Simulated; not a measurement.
# Co8Si2Tm2, PBE: a self-consistent calculation at fixed positions

Program: an electronic-structure code (development build), plane waves with its own PAW datasets. The cell is a known structure type with other elements put in, at an estimated volume. It was generated, and needn't be a real material.

## Input

Lengths are in Å, energies in eV and positions fractional. Keys for the starting density, mixing and convergence are left out.

```yaml
crystal:
  lattice:
    - [5.070349, 0.0, 0.0]
    - [-2.535175, 4.391054, 0.0]
    - [0.0, 0.0, 7.02251]
  atoms:
    - { symbol: Co, position: [0.3333, 0.6667, 0.0] }
    - { symbol: Co, position: [0.6666, 0.3333, 0.0] }
    - { symbol: Si, position: [0.3333, 0.6667, 0.5] }
    - { symbol: Si, position: [0.6666, 0.3333, 0.5] }
    - { symbol: Co, position: [0.5, 0.0, 0.287] }
    - { symbol: Co, position: [0.5, 0.5, 0.287] }
    - { symbol: Co, position: [0.0, 0.5, 0.287] }
    - { symbol: Co, position: [0.0, 0.5, 0.713] }
    - { symbol: Co, position: [0.5, 0.5, 0.713] }
    - { symbol: Co, position: [0.5, 0.0, 0.713] }
    - { symbol: Tm, position: [0.0, 0.0, 0.5] }
    - { symbol: Tm, position: [0.0, 0.0, 0.0] }
kpoints:
  mp_grid: { grid: [4, 4, 3], shift: [0.0, 0.0, 0.5] }
magnetization:
  spin_polarized: false
scf:
  occupations: { method: fermi_dirac }
  lower_state_search: "off"
hamiltonian:
  pseudopotentials: { kind: paw }
  xc: pbe
basis:
  ecutwfc: 420
```

## Result

- Free energy: -68104.0562 eV per cell, -5675.3380 eV per atom (its zero depends on the PAW datasets)
- Energy extrapolated to zero smearing: -68103.3403 eV per cell
- Valence electrons: 190
- k-points at the start of the run: 14
- Spin: not polarised

Electrons near each atom are the smooth valence density's integral over a sphere (radii in Å: Co 1.39, Si 1.40, Tm 1.40). The spheres may overlap, only waves up to 11 Å⁻¹ are summed, and the values aren't ionic charges.

| Atom | Electrons |
|---|---|
| Co 1 | 16.61 |
| Co 2 | 16.61 |
| Si 3 | 5.32 |
| Si 4 | 5.32 |
| Co 5 | 17.35 |
| Co 6 | 17.34 |
| Co 7 | 17.34 |
| Co 8 | 17.34 |
| Co 9 | 17.34 |
| Co 10 | 17.35 |
| Tm 11 | 20.99 |
| Tm 12 | 20.94 |

Long-wave Fourier components of the smooth valence density, as its integral over the cell times exp(-iG·r), in electrons:

| h k l | d, Å | Re | Im |
|---|---|---|---|
| 0 0 1 | 7.022 | 3.38 | 0.00 |
| 0 1 0 | 4.391 | -8.62 | 0.00 |
| 1 -1 0 | 4.391 | -8.62 | -0.01 |
| 1 0 0 | 4.391 | -8.62 | -0.01 |
| 0 1 1 | 3.723 | -5.65 | 0.00 |
| 0 1 -1 | 3.723 | -5.65 | 0.00 |
| 1 0 1 | 3.723 | -5.66 | 0.00 |
| 1 0 -1 | 3.723 | -5.66 | 0.00 |
| 1 -1 1 | 3.723 | -5.66 | 0.00 |
| 1 -1 -1 | 3.723 | -5.66 | 0.00 |
| 0 0 2 | 3.511 | -8.12 | 0.00 |
| 0 1 2 | 2.742 | 38.5 | 0.00 |
| 0 1 -2 | 2.742 | 38.5 | 0.00 |
| 1 -1 2 | 2.742 | 38.5 | 0.00 |

This state isn't known to be the ground state.
